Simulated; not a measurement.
# Rh2O4, PBE: a self-consistent calculation at fixed positions

Program: an electronic-structure code (development build), plane waves with its own PAW datasets. The cell is a known structure type with other elements put in, at an estimated volume. It was generated, and needn't be a real material.

## Input

Lengths are in Å, energies in eV and positions fractional. Keys for the starting density, mixing and convergence are left out.

```yaml
crystal:
  lattice:
    - [4.56260854, 0.0, 0.0]
    - [0.0, 4.56260854, 0.0]
    - [0.0, 0.0, 2.99923837]
  atoms:
    - { symbol: Rh, position: [0.0, 0.0, 0.0], spin: 5.0 }
    - { symbol: Rh, position: [0.5, 0.5, 0.5], spin: 5.0 }
    - { symbol: O, position: [0.304, 0.304, 0.0] }
    - { symbol: O, position: [0.696, 0.696, 0.0] }
    - { symbol: O, position: [0.804, 0.196, 0.5] }
    - { symbol: O, position: [0.196, 0.804, 0.5] }
kpoints:
  mp_grid: { grid: [4, 4, 6], shift: [0.0, 0.0, 0.5] }
magnetization:
  spin_polarized: true
scf:
  occupations: { method: gaussian, width: 0.0925 }
hamiltonian:
  pseudopotentials: { kind: paw }
  xc: pbe
basis:
  ecutwfc: 420
```

## Result

- Free energy: -15070.3486 eV per cell, -2511.7248 eV per atom (its zero depends on the PAW datasets)
- Energy extrapolated to zero smearing: -15070.3390 eV per cell
- Valence electrons: 58
- k-points at the start of the run: 18
- Spin: collinear, with every site's spin moment under 0.01 μB

Electrons near each atom are the smooth valence density's integral over a sphere (radii in Å: Rh 1.40, O 0.95). The spheres may overlap, only waves up to 11 Å⁻¹ are summed, and the values aren't ionic charges.

| Atom | Electrons |
|---|---|
| Rh 1 | 17.02 |
| Rh 2 | 17.02 |
| O 3 | 5.71 |
| O 4 | 5.71 |
| O 5 | 5.71 |
| O 6 | 5.71 |

Long-wave Fourier components of the smooth valence density, as its integral over the cell times exp(-iG·r), in electrons:

| h k l | d, Å | Re | Im |
|---|---|---|---|
| 1 1 0 | 3.226 | 24.1 | 0.00 |
| 1 -1 0 | 3.226 | 24.1 | 0.00 |
| 0 1 1 | 2.506 | 12.7 | 0.00 |
| 0 1 -1 | 2.506 | 12.7 | 0.00 |
| 1 0 1 | 2.506 | 12.7 | 0.00 |
| 1 0 -1 | 2.506 | 12.7 | 0.00 |
| 0 2 0 | 2.281 | 5.16 | 0.00 |
| 2 0 0 | 2.281 | 5.16 | 0.00 |
| 1 1 1 | 2.197 | -11.9 | 0.00 |
| 1 1 -1 | 2.197 | -11.9 | 0.00 |
| 1 -1 1 | 2.197 | 11.9 | 0.00 |
| 1 -1 -1 | 2.197 | 11.9 | 0.00 |
| 1 2 0 | 2.041 | 7.32 | 0.00 |
| 1 -2 0 | 2.041 | -7.32 | 0.00 |

This state isn't known to be the ground state.
